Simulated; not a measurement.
# H2Y, BLYP: a self-consistent calculation at fixed positions

Program: an electronic-structure code (development build), plane waves with its own PAW datasets. The cell is strained, with displaced atoms. It was generated, and needn't be a real material.

## Input

Lengths are in Å, energies in eV and positions fractional. Keys for the starting density, mixing and convergence are left out.

```yaml
crystal:
  lattice:
    - [0.120376, 2.572587, 2.53465]
    - [2.628519, -0.039674, 2.694701]
    - [2.546211, 2.650329, 0.042634]
  atoms:
    - { symbol: H, position: [0.250314, 0.314329, 0.311133] }
    - { symbol: H, position: [0.664972, 0.765554, 0.711348] }
    - { symbol: "Y", position: [0.081439, 0.996088, 0.987542] }
kpoints:
  mp_grid: { grid: [6, 6, 6], shift: [0.0, 0.5, 0.5] }
magnetization:
  spin_polarized: false
scf:
  occupations: { method: methfessel_paxton, width: 0.0985 }
  lower_state_search: "off"
hamiltonian:
  pseudopotentials: { kind: paw }
  xc: blyp
basis:
  ecutwfc: 420
```

## Result

- Free energy: -3893.7292 eV per cell, -1297.9097 eV per atom (its zero depends on the PAW datasets)
- Energy extrapolated to zero smearing: -3893.7293 eV per cell
- Valence electrons: 13
- k-points at the start of the run: 108
- Spin: not polarised

Electrons near each atom are the smooth valence density's integral over a sphere (radii in Å: H 0.66, Y 1.40). The spheres may overlap, only waves up to 11 Å⁻¹ are summed, and the values aren't ionic charges.

| Atom | Electrons |
|---|---|
| H 1 | 0.72 |
| H 2 | 0.79 |
| Y 3 | 9.10 |

Long-wave Fourier components of the smooth valence density, as the integral over the cell of the density times exp(-iG·r), in electrons:

| h k l | d, Å | Re | Im |
|---|---|---|---|
| 0 1 0 | 3.090 | 5.21 | 0.20 |
| 1 1 1 | 3.031 | 5.99 | -2.21 |
| 0 0 1 | 2.958 | 4.65 | 0.43 |
| 1 0 0 | 2.843 | 3.88 | -2.45 |
| 1 0 1 | 2.629 | 2.92 | -2.15 |
| 1 1 0 | 2.585 | 2.60 | -2.08 |
| 0 1 1 | 2.521 | 3.05 | 0.81 |
| 0 1 -1 | 1.887 | 3.50 | -0.32 |
| 1 2 1 | 1.881 | 2.97 | -1.14 |
| 1 1 2 | 1.836 | 2.75 | -0.83 |
| 1 -1 0 | 1.804 | 2.75 | -0.69 |
| 2 1 1 | 1.802 | 1.87 | -1.69 |
| 1 0 -1 | 1.737 | 2.50 | -0.84 |
| 1 2 0 | 1.611 | 1.82 | -0.85 |

This state isn't known to be the ground state.
